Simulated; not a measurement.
# Au2Br6Cs2, a composed functional: a self-consistent calculation at fixed positions

Program: an electronic-structure code (development build), plane waves with its own PAW datasets. The cell is a known structure type with other elements put in, at an estimated volume. It was generated, and needn't be a real material.

## Input

Lengths are in Å, energies in eV and positions fractional. Keys for the starting density, mixing and convergence are left out.

```yaml
crystal:
  lattice:
    - [0.0, 7.831794, 0.0]
    - [7.831794, 0.0, 0.0]
    - [3.915897, 3.915897, -5.715962]
  atoms:
    - { symbol: Au, position: [0.0, 0.0, 0.0] }
    - { symbol: Au, position: [0.5, 0.5, 0.0] }
    - { symbol: Br, position: [0.2258, 0.2258, 0.0] }
    - { symbol: Br, position: [0.2258, 0.7742, 0.0] }
    - { symbol: Br, position: [0.7742, 0.7742, 0.0] }
    - { symbol: Br, position: [0.7742, 0.2258, 0.0] }
    - { symbol: Br, position: [0.7139, 0.7139, 0.5722] }
    - { symbol: Br, position: [0.2861, 0.2861, 0.4278] }
    - { symbol: Cs, position: [0.75, 0.25, 0.5] }
    - { symbol: Cs, position: [0.25, 0.75, 0.5] }
kpoints:
  mp_grid: { grid: [3, 3, 3], shift: [0.0, 0.0, 0.0] }
magnetization:
  spin_polarized: false
scf:
  occupations: { method: fermi_dirac, width: 0.0303 }
  lower_state_search: "off"
hamiltonian:
  pseudopotentials: { kind: paw }
  xc: { exchange: rpw86, correlation: lyp }
total_charge: -1
basis:
  ecutwfc: 420
```

## Result

- Free energy: -54781.2036 eV per cell, -5478.1204 eV per atom (its zero depends on the PAW datasets)
- Energy extrapolated to zero smearing: -54781.1989 eV per cell
- Valence electrons: 99
- k-points at the start of the run: 6
- Spin: not polarised

Electrons near each atom are the smooth valence density's integral over a sphere (radii in Å: Au 1.40, Br 1.40, Cs 1.40). The spheres may overlap, only waves up to 11 Å⁻¹ are summed, and the values aren't ionic charges.

| Atom | Electrons |
|---|---|
| Au 1 | 17.94 |
| Au 2 | 17.84 |
| Br 3 | 6.14 |
| Br 4 | 6.14 |
| Br 5 | 6.14 |
| Br 6 | 6.14 |
| Br 7 | 6.14 |
| Br 8 | 6.14 |
| Cs 9 | 6.65 |
| Cs 10 | 6.65 |

Long-wave Fourier components of the smooth valence density, as its integral over the cell times exp(-iG·r), in electrons:

| h k l | d, Å | Re | Im |
|---|---|---|---|
| 0 1 0 | 6.461 | 0.87 | 0.00 |
| 1 0 0 | 6.461 | 0.87 | 0.00 |
| 0 1 1 | 6.461 | 0.87 | 0.00 |
| 1 0 1 | 6.461 | 0.87 | 0.00 |
| 0 0 1 | 5.716 | 32.5 | 0.00 |
| 1 1 1 | 5.538 | 31.5 | 0.00 |
| 1 -1 0 | 5.538 | 31.5 | 0.00 |
| 1 1 0 | 3.977 | 30.2 | 0.00 |
| 1 1 2 | 3.977 | 30.2 | 0.00 |
| 1 -1 1 | 3.977 | 30.2 | 0.00 |
| 1 -1 -1 | 3.977 | 30.2 | 0.00 |
| 0 2 1 | 3.916 | 29.4 | 0.00 |
| 2 0 1 | 3.916 | 29.4 | 0.00 |
| 0 1 2 | 3.427 | 6.56 | 0.00 |

This state isn't known to be the ground state.
